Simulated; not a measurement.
# Se4In2Zn, r2SCAN: a self-consistent calculation at fixed positions

Program: an electronic-structure code (development build), plane waves with its own PAW datasets. The cell is strained, with displaced atoms. It was generated, and needn't be a real material. It carries a charge of -1 e.

## Input

Lengths are in Å, energies in eV and positions fractional. Keys for the starting density, mixing and convergence are left out.

```yaml
crystal:
  lattice:
    - [-0.006187, 5.690893, 0.000324]
    - [5.6915, -0.006187, -0.032085]
    - [2.874736, 2.842029, -5.656473]
  atoms:
    - { symbol: Se, position: [0.341758, 0.356104, 0.769847] }
    - { symbol: Se, position: [0.602881, 0.083422, 0.26766] }
    - { symbol: Se, position: [0.947849, 0.871593, 0.75073] }
    - { symbol: Se, position: [0.09396, 0.641409, 0.278491] }
    - { symbol: In, position: [0.741879, 0.219341, 0.518952] }
    - { symbol: Zn, position: [0.976989, 0.029058, 0.992667] }
    - { symbol: In, position: [0.496326, 0.521186, 0.026541] }
kpoints:
  mp_grid: { grid: [4, 4, 3], shift: [0.0, 0.0, 0.0] }
magnetization:
  spin_polarized: false
scf:
  occupations: { method: fermi_dirac }
  lower_state_search: "off"
hamiltonian:
  pseudopotentials: { kind: paw }
  xc: r2scan
total_charge: -1
basis:
  ecutwfc: 500
```

## Result

- Free energy: -36457.4163 eV per cell, -5208.2023 eV per atom (its zero depends on the PAW datasets)
- Energy extrapolated to zero smearing: -36457.3627 eV per cell
- Valence electrons: 103
- k-points at the start of the run: 26
- Spin: not polarised

Electrons near each atom are the smooth valence density's integral over a sphere (radii in Å: Se 1.40, In 1.40, Zn 1.40). The spheres may overlap, only waves up to 11 Å⁻¹ are summed, and the values aren't ionic charges.

| Atom | Electrons |
|---|---|
| Se 1 | 15.21 |
| Se 2 | 15.22 |
| Se 3 | 15.22 |
| Se 4 | 15.19 |
| In 5 | 11.60 |
| Zn 6 | 11.71 |
| In 7 | 11.57 |

Long-wave Fourier components of the smooth valence density, as the integral over the cell of the density times exp(-iG·r), in electrons:

| h k l | d, Å | Re | Im |
|---|---|---|---|
| 0 0 1 | 5.640 | 8.24 | 0.21 |
| 0 1 1 | 5.104 | 3.30 | 7.26 |
| 1 0 0 | 5.081 | 5.34 | 4.99 |
| 1 0 1 | 5.081 | 5.25 | -2.56 |
| 0 1 0 | 5.058 | 6.09 | -7.66 |
| 1 -1 0 | 4.029 | 8.21 | -1.08 |
| 1 1 1 | 4.020 | 10.2 | 1.79 |
| 1 -1 -1 | 3.291 | 26.7 | -38.7 |
| 1 1 2 | 3.286 | 19.2 | -47.5 |
| 1 -1 1 | 3.266 | 31.1 | 45.5 |
| 1 1 0 | 3.261 | 20.3 | 44.2 |
| 0 1 2 | 3.154 | -2.43 | -9.19 |
| 1 0 -1 | 3.137 | -5.48 | -13.3 |
| 1 0 2 | 3.137 | 0.66 | 16.6 |

This state isn't known to be the ground state.
